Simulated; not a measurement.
# BrAg, RPBE: a self-consistent calculation at fixed positions

Program: an electronic-structure code (development build), plane waves with its own PAW datasets. The system is an isolated atom, molecule or cluster in a periodic box.

## Input

Lengths are in Å, energies in eV and positions fractional. Keys for the starting density, mixing and convergence are left out.

```yaml
crystal:
  lattice:
    - [11.721285, 0.0, 0.0]
    - [0.0, 13.307223, 0.0]
    - [0.0, 0.0, 13.139739]
  atoms:
    - { symbol: Br, position: [0.191446, 0.463044, 0.229725] }
    - { symbol: Ag, position: [0.338159, 0.360571, 0.330344] }
kpoints:
  mp_grid: { grid: [1, 1, 1], shift: [0.0, 0.0, 0.0] }
magnetization:
  spin_polarized: false
scf:
  occupations: { method: fermi_dirac }
  lower_state_search: "off"
hamiltonian:
  pseudopotentials: { kind: paw }
  xc: rpbe
basis:
  ecutwfc: 420
```

## Result

- Free energy: -10387.5577 eV per cell, -5193.7789 eV per atom (its zero depends on the PAW datasets)
- Energy extrapolated to zero smearing: -10387.5575 eV per cell
- Valence electrons: 26
- k-points at the start of the run: 1
- Spin: not polarised

Electrons near each atom are the smooth valence density's integral over a sphere (radii in Å: Br 1.40, Ag 1.40). The spheres may overlap, only waves up to 11 Å⁻¹ are summed, and the values aren't ionic charges.

| Atom | Electrons |
|---|---|
| Br 1 | 5.99 |
| Ag 2 | 17.79 |

Long-wave Fourier components of the smooth valence density, as its integral over the cell times exp(-iG·r), in electrons:

| h k l | d, Å | Re | Im |
|---|---|---|---|
| 0 1 0 | 13.307 | -18.5 | -15.6 |
| 0 0 1 | 13.140 | -7.89 | -22.9 |
| 1 0 0 | 11.721 | -7.00 | -21.9 |
| 0 1 1 | 9.350 | -8.80 | 22.8 |
| 0 1 -1 | 9.350 | 18.2 | -10.1 |
| 1 1 0 | 8.796 | -9.32 | 22.2 |
| 1 -1 0 | 8.796 | 16.7 | 9.14 |
| 1 0 1 | 8.747 | -14.6 | 12.3 |
| 1 0 -1 | 8.747 | 24.0 | 0.70 |
| 1 1 1 | 7.309 | 21.7 | 1.03 |
| 1 1 -1 | 7.309 | -17.3 | -15.6 |
| 1 -1 1 | 7.309 | 0.06 | -14.7 |
| 1 -1 -1 | 7.309 | -16.7 | 13.8 |
| 0 2 0 | 6.654 | 2.37 | 19.6 |

This state isn't known to be the ground state.
